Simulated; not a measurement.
# B2Lu, PBEsol: a self-consistent calculation at fixed positions

Program: an electronic-structure code (development build), plane waves with its own PAW datasets. The cell is a known structure type with other elements put in, at an estimated volume, with no exact symmetry. It was generated, and needn't be a real material.

## Input

Lengths are in Å, energies in eV and positions fractional. Keys for the starting density, mixing and convergence are left out.

```yaml
crystal:
  lattice:
    - [3.36877854, -0.0284474, -0.0536064]
    - [-1.70902557, 2.81633402, 0.0504178]
    - [-0.06123868, 0.0311501, 3.8608221]
  atoms:
    - { symbol: B, position: [0.332204, 0.657093, 0.496908] }
    - { symbol: B, position: [0.710148, 0.310963, 0.463515] }
    - { symbol: Lu, position: [0.973451, 0.9276, 0.981153] }
kpoints:
  mp_grid: { grid: [6, 6, 5], shift: [0.5, 0.5, 0.0] }
magnetization:
  spin_polarized: false
scf:
  occupations: { method: fermi_dirac }
  lower_state_search: "off"
hamiltonian:
  pseudopotentials: { kind: paw }
  xc: pbesol
basis:
  ecutwfc: 420
```

## Result

- Free energy: -14918.6057 eV per cell, -4972.8686 eV per atom (its zero depends on the PAW datasets)
- Energy extrapolated to zero smearing: -14918.5873 eV per cell
- Valence electrons: 31
- k-points at the start of the run: 90
- Spin: not polarised

Electrons near each atom are the smooth valence density's integral over a sphere (radii in Å: B 1.15, Lu 1.40). The spheres may overlap, only waves up to 11 Å⁻¹ are summed, and the values aren't ionic charges.

| Atom | Electrons |
|---|---|
| B 1 | 2.93 |
| B 2 | 2.94 |
| Lu 3 | 23.09 |

Long-wave Fourier components of the smooth valence density, as the integral over the cell of the density times exp(-iG·r), in electrons:

| h k l | d, Å | Re | Im |
|---|---|---|---|
| 0 0 1 | 3.859 | 15.7 | 1.84 |
| 1 -1 0 | 2.908 | 14.5 | -4.39 |
| 1 0 0 | 2.865 | 15.5 | 2.92 |
| 0 1 0 | 2.801 | 13.6 | 7.14 |
| 1 -1 -1 | 2.363 | 14.6 | -6.22 |
| 1 0 -1 | 2.321 | 14.8 | 0.58 |
| 0 1 1 | 2.285 | 12.5 | 7.81 |
| 1 -1 1 | 2.284 | 14.8 | -2.48 |
| 1 0 1 | 2.280 | 14.3 | 3.96 |
| 0 1 -1 | 2.250 | 14.0 | 4.58 |
| 0 0 2 | 1.929 | 12.4 | 3.01 |
| 2 -1 0 | 1.684 | 10.4 | -1.34 |
| 1 -2 0 | 1.645 | 7.50 | -6.74 |
| 1 -1 -2 | 1.635 | 8.25 | -4.80 |

This state isn't known to be the ground state.
